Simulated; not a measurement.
# Pd3Pr, r2SCAN: a self-consistent calculation at fixed positions

Program: an electronic-structure code (development build), plane waves with its own PAW datasets. The cell is a crystal's, with a point defect. It was generated, and needn't be a real material.

## Input

Lengths are in Å, energies in eV and positions fractional. Keys for the starting density, mixing and convergence are left out.

```yaml
crystal:
  lattice:
    - [4.241146, 0.004219, 0.002268]
    - [0.004219, 4.230229, -0.001314]
    - [0.002268, -0.001314, 4.240137]
  atoms:
    - { symbol: Pd, position: [0.991864, 0.988419, 0.038918] }
    - { symbol: Pd, position: [0.031131, 0.578985, 0.464798] }
    - { symbol: Pr, position: [0.524447, 0.052475, 0.515428] }
    - { symbol: Pd, position: [0.543197, 0.455019, 0.023498] }
kpoints:
  mp_grid: { grid: [4, 4, 4], shift: [0.5, 0.0, 0.5] }
magnetization:
  spin_polarized: false
scf:
  occupations: { method: fermi_dirac }
  lower_state_search: standard
hamiltonian:
  pseudopotentials: { kind: paw }
  xc: r2scan
basis:
  ecutwfc: 500
```

## Result

- Free energy: -27907.1854 eV per cell, -6976.7964 eV per atom (its zero depends on the PAW datasets)
- Energy extrapolated to zero smearing: -27907.0144 eV per cell
- Valence electrons: 67
- k-points at the start of the run: 32
- Spin: not polarised

Electrons near each atom are the smooth valence density's integral over a sphere (radii in Å: Pd 1.40, Pr 1.40). The spheres may overlap, only waves up to 11 Å⁻¹ are summed, and the values aren't ionic charges.

| Atom | Electrons |
|---|---|
| Pd 1 | 17.35 |
| Pd 2 | 17.34 |
| Pr 3 | 10.53 |
| Pd 4 | 17.33 |

Long-wave Fourier components of the smooth valence density, as its integral over the cell times exp(-iG·r), in electrons:

| h k l | d, Å | Re | Im |
|---|---|---|---|
| 1 0 0 | 4.241 | 6.57 | 3.05 |
| 0 0 1 | 4.240 | 6.03 | -7.97 |
| 0 1 0 | 4.230 | -4.38 | 1.21 |
| 1 0 1 | 3.000 | -5.49 | 0.85 |
| 1 1 0 | 2.998 | 9.34 | 11.7 |
| 1 0 -1 | 2.997 | -5.55 | 9.24 |
| 0 1 -1 | 2.996 | 3.88 | -7.64 |
| 0 1 1 | 2.994 | 6.08 | -4.51 |
| 1 -1 0 | 2.992 | 4.95 | -10.8 |
| 1 1 1 | 2.448 | 30.9 | -8.98 |
| 1 1 -1 | 2.448 | 28.0 | -4.07 |
| 1 -1 1 | 2.446 | 28.8 | -3.64 |
| 1 -1 -1 | 2.443 | 31.5 | 0.17 |
| 2 0 0 | 2.121 | 25.1 | -7.27 |

This state isn't known to be the ground state.
